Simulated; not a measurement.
# B4COCl6, r2SCAN: a self-consistent calculation at fixed positions

Program: an electronic-structure code (development build), plane waves with its own PAW datasets. The cell matches entry 7111137 of the Crystallography Open Database, at 0.998 times its volume per atom.

## Input

Lengths are in Å, energies in eV and positions fractional. Keys for the starting density, mixing and convergence are left out.

```yaml
crystal:
  lattice:
    - [5.571417, 3.216661, 2.527045]
    - [-5.571417, 3.216661, 2.527045]
    - [0.0, -6.433322, 2.527045]
  atoms:
    - { symbol: B, position: [0.3011, 0.301, 0.3011] }
    - { symbol: B, position: [0.3183, 0.3183, 0.0671] }
    - { symbol: B, position: [0.0671, 0.3183, 0.3183] }
    - { symbol: B, position: [0.3183, 0.0671, 0.3183] }
    - { symbol: C, position: [0.5047, 0.5046, 0.5047] }
    - { symbol: O, position: [0.6484, 0.6483, 0.6484] }
    - { symbol: Cl, position: [0.11823, 0.11824, 0.79823] }
    - { symbol: Cl, position: [0.79823, 0.11823, 0.11824] }
    - { symbol: Cl, position: [0.11824, 0.79823, 0.11823] }
    - { symbol: Cl, position: [0.5373, 0.5373, 0.0806] }
    - { symbol: Cl, position: [0.0806, 0.5373, 0.5373] }
    - { symbol: Cl, position: [0.5373, 0.0806, 0.5373] }
kpoints:
  mp_grid: { grid: [3, 3, 3], shift: [0.5, 0.5, 0.5] }
magnetization:
  spin_polarized: false
scf:
  occupations: { method: fermi_dirac }
  lower_state_search: "off"
hamiltonian:
  pseudopotentials: { kind: paw }
  xc: r2scan
basis:
  ecutwfc: 500
```

## Result

- Free energy: -7954.4512 eV per cell, -662.8709 eV per atom (its zero depends on the PAW datasets)
- Energy extrapolated to zero smearing: -7954.4512 eV per cell
- Valence electrons: 64
- k-points at the start of the run: 10
- Spin: not polarised

Electrons near each atom are the smooth valence density's integral over a sphere (radii in Å: B 1.15, C 1.06, O 0.95, Cl 1.28). The spheres may overlap, only waves up to 11 Å⁻¹ are summed, and the values aren't ionic charges.

| Atom | Electrons |
|---|---|
| B 1 | 3.80 |
| B 2 | 3.33 |
| B 3 | 3.33 |
| B 4 | 3.33 |
| C 5 | 5.23 |
| O 6 | 6.09 |
| Cl 7 | 6.36 |
| Cl 8 | 6.36 |
| Cl 9 | 6.36 |
| Cl 10 | 6.37 |
| Cl 11 | 6.37 |
| Cl 12 | 6.37 |

Long-wave Fourier components of the smooth valence density, as its integral over the cell times exp(-iG·r), in electrons:

| h k l | d, Å | Re | Im |
|---|---|---|---|
| 1 0 0 | 5.962 | -3.05 | -5.55 |
| 0 0 1 | 5.962 | -3.05 | -5.55 |
| 0 1 0 | 5.962 | -3.05 | -5.55 |
| 1 0 -1 | 5.571 | 8.91 | 0.00 |
| 0 1 -1 | 5.571 | 8.91 | 0.01 |
| 1 -1 0 | 5.571 | 8.91 | -0.01 |
| 1 -1 -1 | 4.071 | 7.02 | -4.26 |
| 1 1 -1 | 4.071 | 7.02 | 4.26 |
| 1 -1 1 | 4.071 | 7.02 | 4.26 |
| 0 1 1 | 3.528 | 1.56 | -0.59 |
| 1 1 0 | 3.528 | 1.56 | -0.59 |
| 1 0 1 | 3.528 | 1.56 | -0.59 |
| 1 0 -2 | 3.287 | -14.1 | -1.81 |
| 2 0 -1 | 3.287 | -14.1 | 1.81 |

This state isn't known to be the ground state.
